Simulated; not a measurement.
# Zr8S8Ge7, r2SCAN: a self-consistent calculation at fixed positions

Program: an electronic-structure code (development build), plane waves with its own PAW datasets. The cell is a crystal's, with a point defect. It was generated, and needn't be a real material.

## Input

Lengths are in Å, energies in eV and positions fractional. Keys for the starting density, mixing and convergence are left out.

```yaml
crystal:
  lattice:
    - [7.279861, 0.016891, 0.056702]
    - [0.016891, 7.383884, -0.023299]
    - [3.702629, -0.017318, 8.055266]
  atoms:
    - { symbol: Zr, position: [0.35747, 0.246217, 0.28218] }
    - { symbol: Zr, position: [0.362433, 0.747645, 0.271129] }
    - { symbol: Zr, position: [0.859626, 0.256135, 0.272273] }
    - { symbol: Zr, position: [0.858489, 0.748333, 0.276116] }
    - { symbol: Zr, position: [0.382833, 0.996472, 0.728757] }
    - { symbol: Zr, position: [0.396479, 0.503134, 0.718761] }
    - { symbol: Zr, position: [0.884369, 0.992649, 0.726205] }
    - { symbol: Zr, position: [0.890027, 0.497112, 0.721012] }
    - { symbol: S, position: [0.189087, 0.246738, 0.623362] }
    - { symbol: S, position: [0.183521, 0.753845, 0.620555] }
    - { symbol: S, position: [0.691715, 0.244197, 0.617569] }
    - { symbol: S, position: [0.692753, 0.744864, 0.618424] }
    - { symbol: S, position: [0.055765, 0.003054, 0.380367] }
    - { symbol: S, position: [0.058839, 0.503483, 0.377857] }
    - { symbol: S, position: [0.560385, 0.007015, 0.372494] }
    - { symbol: S, position: [0.566923, 0.49906, 0.375847] }
    - { symbol: Ge, position: [0.000483, 0.999566, 0.003544] }
    - { symbol: Ge, position: [0.003047, 0.497574, 0.001955] }
    - { symbol: Ge, position: [0.503418, 0.998725, 0.996563] }
    - { symbol: Ge, position: [0.495047, 0.502247, 0.002497] }
    - { symbol: Ge, position: [0.251753, 0.7503, 0.991029] }
    - { symbol: Ge, position: [0.758268, 0.248362, 0.989192] }
    - { symbol: Ge, position: [0.750568, 0.754749, 0.000565] }
kpoints:
  mp_grid: { grid: [3, 3, 3], shift: [0.5, 0.0, 0.0] }
magnetization:
  spin_polarized: false
scf:
  occupations: { method: fermi_dirac }
  lower_state_search: "off"
hamiltonian:
  pseudopotentials: { kind: paw }
  xc: r2scan
basis:
  ecutwfc: 500
```

## Result

- Free energy: -70956.8827 eV per cell, -3085.0819 eV per atom (its zero depends on the PAW datasets)
- Energy extrapolated to zero smearing: -70956.8120 eV per cell
- Valence electrons: 242
- k-points at the start of the run: 14
- Spin: not polarised

Electrons near each atom are the smooth valence density's integral over a sphere (radii in Å: Zr 1.40, S 1.32, Ge 1.40). The spheres may overlap, only waves up to 11 Å⁻¹ are summed, and the values aren't ionic charges.

| Atom | Electrons |
|---|---|
| Zr 1 | 9.88 |
| Zr 2 | 9.91 |
| Zr 3 | 9.90 |
| Zr 4 | 9.93 |
| Zr 5 | 9.87 |
| Zr 6 | 9.88 |
| Zr 7 | 9.97 |
| Zr 8 | 9.92 |
| S 9 | 5.47 |
| S 10 | 5.47 |
| S 11 | 5.46 |
| S 12 | 5.49 |
| S 13 | 5.45 |
| S 14 | 5.48 |
| S 15 | 5.47 |
| S 16 | 5.50 |
| Ge 17 | 13.21 |
| Ge 18 | 13.16 |
| Ge 19 | 13.20 |
| Ge 20 | 13.15 |
| Ge 21 | 13.28 |
| Ge 22 | 13.23 |
| Ge 23 | 13.28 |

Long-wave Fourier components of the smooth valence density, as the integral over the cell of the density times exp(-iG·r), in electrons:

| h k l | d, Å | Re | Im |
|---|---|---|---|
| 0 0 1 | 8.026 | 47.5 | 0.85 |
| 0 1 0 | 7.384 | 0.39 | 13.6 |
| 1 0 1 | 6.669 | 0.47 | 11.9 |
| 1 0 0 | 6.591 | 0.81 | 13.2 |
| 0 1 -1 | 5.452 | 1.75 | 11.8 |
| 0 1 1 | 5.417 | 0.79 | 13.8 |
| 1 1 1 | 4.953 | 12.1 | 1.29 |
| 1 -1 1 | 4.945 | -12.6 | 2.02 |
| 1 1 0 | 4.934 | 11.8 | -0.83 |
| 1 -1 0 | 4.900 | -11.8 | 1.36 |
| 1 0 2 | 4.344 | 0.94 | 9.44 |
| 1 0 -1 | 4.279 | 0.19 | 10.9 |
| 0 0 2 | 4.013 | 20.7 | 1.74 |
| 1 -1 2 | 3.748 | -9.14 | -1.31 |

This state isn't known to be the ground state.
